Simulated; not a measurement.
# CrKP2Se7Nb, a composed functional: a self-consistent calculation at fixed positions

Program: an electronic-structure code (development build), plane waves with its own PAW datasets. The cell is a crystal's, with a point defect. It was generated, and needn't be a real material.

## Input

Lengths are in Å, energies in eV and positions fractional. Keys for the starting density, mixing and convergence are left out.

```yaml
crystal:
  lattice:
    - [4.618091, 5.196119, -0.027368]
    - [4.479103, -5.07265, 0.02933]
    - [0.933902, 0.049631, -6.64467]
  atoms:
    - { symbol: Cr, position: [0.481265, 0.501151, 0.998733] }
    - { symbol: K, position: [0.105031, 0.898408, 0.49258] }
    - { symbol: P, position: [0.048122, 0.358603, 0.916053] }
    - { symbol: P, position: [0.644092, 0.968807, 0.069368] }
    - { symbol: Se, position: [0.827441, 0.465306, 0.771679] }
    - { symbol: Se, position: [0.547866, 0.178455, 0.219809] }
    - { symbol: Se, position: [0.529215, 0.84934, 0.833629] }
    - { symbol: Se, position: [0.130058, 0.497553, 0.170564] }
    - { symbol: Se, position: [0.306548, 0.360654, 0.731666] }
    - { symbol: Se, position: [0.618215, 0.69243, 0.292577] }
    - { symbol: Se, position: [0.962709, 0.009501, 0.014467] }
    - { symbol: Nb, position: [0.703495, 0.122948, 0.630831] }
kpoints:
  mp_grid: { grid: [3, 3, 3], shift: [0.0, 0.0, 0.5] }
magnetization:
  spin_polarized: false
scf:
  occupations: { method: fermi_dirac }
  lower_state_search: "off"
hamiltonian:
  pseudopotentials: { kind: paw }
  xc: { exchange: r2scan, correlation: pbe }
total_charge: -1
basis:
  ecutwfc: 500
```

## Result

- Free energy: -49339.1702 eV per cell, -4111.5975 eV per atom (its zero depends on the PAW datasets)
- Energy extrapolated to zero smearing: -49339.0007 eV per cell
- Valence electrons: 159
- k-points at the start of the run: 14
- Spin: not polarised

Electrons near each atom are the smooth valence density's integral over a sphere (radii in Å: Cr 1.40, K 1.40, P 1.39, Se 1.40, Nb 1.40). The spheres may overlap, only waves up to 11 Å⁻¹ are summed, and the values aren't ionic charges.

| Atom | Electrons |
|---|---|
| Cr 1 | 13.28 |
| K 2 | 7.84 |
| P 3 | 5.54 |
| P 4 | 5.90 |
| Se 5 | 15.40 |
| Se 6 | 15.48 |
| Se 7 | 15.66 |
| Se 8 | 15.29 |
| Se 9 | 15.36 |
| Se 10 | 15.14 |
| Se 11 | 15.24 |
| Nb 12 | 11.32 |

Long-wave Fourier components of the smooth valence density, as its integral over the cell times exp(-iG·r), in electrons:

| h k l | d, Å | Re | Im |
|---|---|---|---|
| 1 0 0 | 6.857 | -21.8 | 15.4 |
| 0 1 0 | 6.687 | -11.3 | -8.52 |
| 0 0 1 | 6.645 | 32.7 | 7.17 |
| 1 -1 0 | 5.133 | 7.28 | 22.8 |
| 1 0 1 | 5.066 | -4.38 | 2.05 |
| 0 1 1 | 4.957 | 2.27 | -4.06 |
| 1 0 -1 | 4.523 | 0.57 | -3.96 |
| 1 1 0 | 4.503 | -5.46 | 12.0 |
| 0 1 -1 | 4.503 | -18.3 | 1.62 |
| 1 -1 1 | 4.084 | 7.31 | 15.1 |
| 1 -1 -1 | 4.040 | 13.7 | 20.2 |
| 1 1 1 | 3.994 | 16.5 | -0.77 |
| 1 1 -1 | 3.509 | -9.16 | 3.20 |
| 2 0 0 | 3.428 | 22.0 | -22.2 |

This state isn't known to be the ground state.
